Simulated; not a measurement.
# Sb2Cd2Br2S4, PBE: a self-consistent calculation at fixed positions

Program: an electronic-structure code (development build), plane waves with its own PAW datasets. The cell is strained, with displaced atoms. It was generated, and needn't be a real material.

## Input

Lengths are in Å, energies in eV and positions fractional. Keys for the starting density, mixing and convergence are left out.

```yaml
crystal:
  lattice:
    - [-0.040324, 4.038651, 0.00223]
    - [6.604201, -2.085685, 0.041215]
    - [0.127272, -0.007399, -9.709207]
  atoms:
    - { symbol: Sb, position: [0.254498, 0.560965, 0.302665] }
    - { symbol: Sb, position: [0.685875, 0.445966, 0.699748] }
    - { symbol: Cd, position: [0.972529, 0.020117, 0.026541] }
    - { symbol: Cd, position: [0.971731, 0.957492, 0.498046] }
    - { symbol: Br, position: [0.307287, 0.677015, 0.91855] }
    - { symbol: Br, position: [0.649329, 0.253476, 0.072485] }
    - { symbol: S, position: [0.318435, 0.707564, 0.550621] }
    - { symbol: S, position: [0.587811, 0.295371, 0.453962] }
    - { symbol: S, position: [0.902262, 0.819866, 0.261982] }
    - { symbol: S, position: [0.091839, 0.149187, 0.760721] }
kpoints:
  mp_grid: { grid: [5, 3, 2], shift: [0.0, 0.5, 0.0] }
magnetization:
  spin_polarized: false
scf:
  occupations: { method: fermi_dirac, width: 0.016 }
  lower_state_search: "off"
hamiltonian:
  pseudopotentials: { kind: paw }
  xc: pbe
basis:
  ecutwfc: 420
```

## Result

- Free energy: -38656.4995 eV per cell, -3865.6500 eV per atom (its zero depends on the PAW datasets)
- Energy extrapolated to zero smearing: -38656.4995 eV per cell
- Valence electrons: 108
- k-points at the start of the run: 16
- Spin: not polarised

Electrons near each atom are the smooth valence density's integral over a sphere (radii in Å: Sb 1.40, Cd 1.40, Br 1.40, S 1.32). The spheres may overlap, only waves up to 11 Å⁻¹ are summed, and the values aren't ionic charges.

| Atom | Electrons |
|---|---|
| Sb 1 | 12.82 |
| Sb 2 | 12.76 |
| Cd 3 | 18.67 |
| Cd 4 | 18.65 |
| Br 5 | 6.01 |
| Br 6 | 6.16 |
| S 7 | 5.28 |
| S 8 | 5.20 |
| S 9 | 5.33 |
| S 10 | 5.15 |

Long-wave Fourier components of the smooth valence density, as the integral over the cell of the density times exp(-iG·r), in electrons:

| h k l | d, Å | Re | Im |
|---|---|---|---|
| 0 0 1 | 9.710 | -8.38 | -2.78 |
| 0 1 0 | 6.583 | 10.8 | 2.92 |
| 0 1 1 | 5.466 | 16.2 | -11.7 |
| 0 1 -1 | 5.432 | -0.68 | -4.44 |
| 0 0 2 | 4.855 | 18.2 | -3.32 |
| 0 1 2 | 3.920 | 30.9 | -4.88 |
| 0 1 -2 | 3.895 | 46.3 | 6.74 |
| 1 -1 0 | 3.882 | 23.8 | 1.34 |
| 1 0 0 | 3.839 | 23.4 | 2.68 |
| 1 -1 -1 | 3.609 | -13.8 | 6.34 |
| 1 -1 1 | 3.601 | 10.6 | 8.43 |
| 1 0 1 | 3.571 | -7.32 | -4.40 |
| 1 0 -1 | 3.569 | 11.3 | 6.14 |
| 0 2 0 | 3.292 | 26.7 | 0.03 |

This state isn't known to be the ground state.
